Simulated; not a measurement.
# PdS5OH2, B3LYP: a self-consistent calculation at fixed positions

Program: an electronic-structure code (development build), plane waves with its own PAW datasets. The system is an isolated atom, molecule or cluster in a periodic box.

## Input

Lengths are in Å, energies in eV and positions fractional. Keys for the starting density, mixing and convergence are left out.

```yaml
crystal:
  lattice:
    - [16.138282, 0.0, 0.0]
    - [0.0, 16.138282, 0.0]
    - [0.0, 0.0, 16.138282]
  atoms:
    - { symbol: Pd, position: [0.5, 0.5, 0.5], spin: 1 }
    - { symbol: S, position: [0.641260524, 0.5, 0.5] }
    - { symbol: S, position: [0.5, 0.641260524, 0.5] }
    - { symbol: S, position: [0.358739476, 0.5, 0.5] }
    - { symbol: S, position: [0.5, 0.358739476, 0.5] }
    - { symbol: S, position: [0.5, 0.5, 0.641260524] }
    - { symbol: O, position: [0.5, 0.5, 0.374763528] }
    - { symbol: H, position: [0.5, 0.548084425, 0.338700209] }
    - { symbol: H, position: [0.5, 0.451915575, 0.338700209] }
kpoints:
  mp_grid: { grid: [1, 1, 1], shift: [0, 0, 0] }
magnetization:
  spin_polarized: true
scf:
  occupations: { method: fermi_dirac, width: 0.0252 }
hamiltonian:
  pseudopotentials: { kind: paw }
  xc: b3lyp
basis:
  ecutwfc: 420
```

## Result

- Free energy: -12113.5606 eV per cell, -1345.9512 eV per atom (its zero depends on the PAW datasets)
- Energy extrapolated to zero smearing: -12113.5606 eV per cell
- Valence electrons: 56
- k-points at the start of the run: 1
- Spin: collinear
- Total spin moment of the cell: about -6.0 μB

Electrons near each atom are the smooth valence density's integral over a sphere (radii in Å: Pd 1.40, S 1.32, O 0.95, H 0.66). The spheres may overlap, only waves up to 11 Å⁻¹ are summed, and the values aren't ionic charges. The spin moments are the program's own, from other spheres that don't overlap.

| Atom | Electrons | Spin moment, μB |
|---|---|---|
| Pd 1 | 17.94 | 0.09 |
| S 2 | 4.97 | -0.82 |
| S 3 | 5.02 | -0.72 |
| S 4 | 4.97 | -0.82 |
| S 5 | 5.02 | -0.72 |
| S 6 | 4.99 | -0.64 |
| O 7 | 6.05 | 0.00 |
| H 8 | 1.03 | 0.00 |
| H 9 | 1.03 | 0.00 |

Long-wave Fourier components of the smooth valence density, as its integral over the cell times exp(-iG·r), in electrons:

| h k l | d, Å | Re | Im |
|---|---|---|---|
| 0 0 1 | 16.138 | -50.0 | -1.06 |
| 0 1 0 | 16.138 | -50.2 | 0.00 |
| 1 0 0 | 16.138 | -50.3 | 0.00 |
| 0 1 1 | 11.412 | 44.5 | 1.07 |
| 0 1 -1 | 11.412 | 44.5 | -1.07 |
| 1 0 1 | 11.412 | 44.6 | 1.14 |
| 1 0 -1 | 11.412 | 44.6 | -1.14 |
| 1 1 0 | 11.412 | 44.8 | 0.00 |
| 1 -1 0 | 11.412 | 44.8 | 0.00 |
| 1 1 1 | 9.317 | -39.4 | -1.15 |
| 1 1 -1 | 9.317 | -39.4 | 1.15 |
| 1 -1 1 | 9.317 | -39.4 | -1.15 |
| 1 -1 -1 | 9.317 | -39.4 | 1.15 |
| 0 0 2 | 8.069 | 36.3 | 2.01 |

A later search on this cell and these settings reached a state 26 meV per atom lower, so the state above isn't the ground state.
